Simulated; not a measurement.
# I2S2Ag2O2, PBE: a self-consistent calculation at fixed positions

Program: an electronic-structure code (development build), plane waves with its own PAW datasets. The cell is a known structure type with other elements put in, then strained and with its atoms displaced. It was generated, and needn't be a real material.

## Input

Lengths are in Å, energies in eV and positions fractional. Keys for the starting density, mixing and convergence are left out.

```yaml
crystal:
  lattice:
    - [4.733888, 0.030039, -0.036543]
    - [0.030039, 4.770079, -0.004616]
    - [-0.082659, -0.010441, 10.690789]
  atoms:
    - { symbol: I, position: [0.755636, 0.251152, 0.499573] }
    - { symbol: I, position: [0.247392, 0.748859, 0.50046] }
    - { symbol: S, position: [0.257866, 0.243218, 0.341119] }
    - { symbol: S, position: [0.746096, 0.745702, 0.654874] }
    - { symbol: Ag, position: [0.24862, 0.747474, 0.996366] }
    - { symbol: Ag, position: [0.746857, 0.258825, 0.002105] }
    - { symbol: O, position: [0.233241, 0.259246, 0.925639] }
    - { symbol: O, position: [0.759685, 0.745207, 0.084121] }
kpoints:
  mp_grid: { grid: [4, 4, 2], shift: [0.5, 0.5, 0.5] }
magnetization:
  spin_polarized: false
scf:
  occupations: { method: gaussian, width: 0.1633 }
  lower_state_search: "off"
hamiltonian:
  pseudopotentials: { kind: paw }
  xc: pbe
basis:
  ecutwfc: 420
```

## Result

- Free energy: -33132.5262 eV per cell, -4141.5658 eV per atom (its zero depends on the PAW datasets)
- Energy extrapolated to zero smearing: -33132.3810 eV per cell
- Valence electrons: 96
- k-points at the start of the run: 16
- Spin: not polarised

Electrons near each atom are the smooth valence density's integral over a sphere (radii in Å: I 1.40, S 1.32, Ag 1.40, O 0.95). The spheres may overlap, only waves up to 11 Å⁻¹ are summed, and the values aren't ionic charges.

| Atom | Electrons |
|---|---|
| I 1 | 14.92 |
| I 2 | 14.92 |
| S 3 | 4.94 |
| S 4 | 4.96 |
| Ag 5 | 17.68 |
| Ag 6 | 17.68 |
| O 7 | 5.31 |
| O 8 | 5.29 |

Long-wave Fourier components of the smooth valence density, as its integral over the cell times exp(-iG·r), in electrons:

| h k l | d, Å | Re | Im |
|---|---|---|---|
| 0 0 1 | 10.690 | 8.52 | -0.23 |
| 0 0 2 | 5.345 | 63.1 | -0.16 |
| 0 1 0 | 4.770 | -1.74 | 0.03 |
| 1 0 0 | 4.733 | 1.09 | 0.01 |
| 0 1 -1 | 4.359 | 0.84 | 0.08 |
| 0 1 1 | 4.353 | -3.53 | -0.50 |
| 1 0 -1 | 4.353 | 1.04 | -0.40 |
| 1 0 1 | 4.303 | -0.84 | -0.03 |
| 1 0 -2 | 3.571 | -14.0 | -0.44 |
| 0 0 3 | 3.563 | 12.1 | 0.60 |
| 0 1 -2 | 3.562 | -14.7 | -0.44 |
| 0 1 2 | 3.556 | 11.9 | -0.24 |
| 1 0 2 | 3.517 | 15.9 | -0.24 |
| 1 1 0 | 3.381 | 33.5 | -0.59 |

This state isn't known to be the ground state.
